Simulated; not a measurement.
# Bi2Fe2O6, PBE: a self-consistent calculation at fixed positions

Program: an electronic-structure code (development build), plane waves with its own PAW datasets. The cell is disordered. It was generated, and needn't be a real material.

## Input

Lengths are in Å, energies in eV and positions fractional. Keys for the starting density, mixing and convergence are left out.

```yaml
crystal:
  lattice:
    - [5.597342, -0.164618, -0.704706]
    - [0.291138, 4.134181, -0.135651]
    - [0.260876, 0.697045, 5.436809]
  atoms:
    - { symbol: Bi, position: [0.631457, 0.452399, 0.668714] }
    - { symbol: Bi, position: [0.080927, 0.378585, 0.027985] }
    - { symbol: Fe, position: [0.766018, 0.893395, 0.015668] }
    - { symbol: Fe, position: [0.988851, 0.995681, 0.496465] }
    - { symbol: O, position: [0.393249, 0.714589, 0.938498] }
    - { symbol: O, position: [0.775762, 0.437996, 0.284508] }
    - { symbol: O, position: [0.424175, 0.144285, 0.956302] }
    - { symbol: O, position: [0.317993, 0.720372, 0.377128] }
    - { symbol: O, position: [0.460113, 0.348411, 0.26332] }
    - { symbol: O, position: [0.195254, 0.433706, 0.611052] }
kpoints:
  mp_grid: { grid: [3, 5, 4], shift: [0.0, 0.0, 0.5] }
magnetization:
  spin_polarized: false
scf:
  occupations: { method: fermi_dirac }
  lower_state_search: "off"
hamiltonian:
  pseudopotentials: { kind: paw }
  xc: pbe
basis:
  ecutwfc: 420
```

## Result

- Free energy: -37136.3430 eV per cell, -3713.6343 eV per atom (its zero depends on the PAW datasets)
- Energy extrapolated to zero smearing: -37136.1121 eV per cell
- Valence electrons: 98
- k-points at the start of the run: 30
- Spin: not polarised

Electrons near each atom are the smooth valence density's integral over a sphere (radii in Å: Bi 1.40, Fe 1.40, O 0.95). The spheres may overlap, only waves up to 11 Å⁻¹ are summed, and the values aren't ionic charges.

| Atom | Electrons |
|---|---|
| Bi 1 | 12.76 |
| Bi 2 | 12.85 |
| Fe 3 | 15.47 |
| Fe 4 | 15.08 |
| O 5 | 5.46 |
| O 6 | 5.50 |
| O 7 | 5.51 |
| O 8 | 5.36 |
| O 9 | 5.38 |
| O 10 | 5.44 |

Long-wave Fourier components of the smooth valence density, as its integral over the cell times exp(-iG·r), in electrons:

| h k l | d, Å | Re | Im |
|---|---|---|---|
| 1 0 0 | 5.618 | 4.10 | 6.18 |
| 0 0 1 | 5.441 | 6.46 | -0.91 |
| 0 1 0 | 4.121 | -4.90 | -3.71 |
| 1 0 -1 | 4.086 | -6.23 | 8.46 |
| 1 0 1 | 3.752 | -7.78 | 0.78 |
| 0 1 1 | 3.459 | 2.14 | -0.30 |
| 1 1 0 | 3.410 | 8.07 | 5.73 |
| 1 -1 0 | 3.242 | 16.1 | 9.48 |
| 0 1 -1 | 3.135 | 1.89 | 4.28 |
| 1 -1 -1 | 2.958 | -7.64 | 10.7 |
| 1 1 1 | 2.933 | -27.6 | 6.88 |
| 1 1 -1 | 2.848 | -30.1 | 6.19 |
| 2 0 0 | 2.809 | 0.39 | 1.77 |
| 0 0 2 | 2.721 | 23.6 | -2.61 |

This state isn't known to be the ground state.
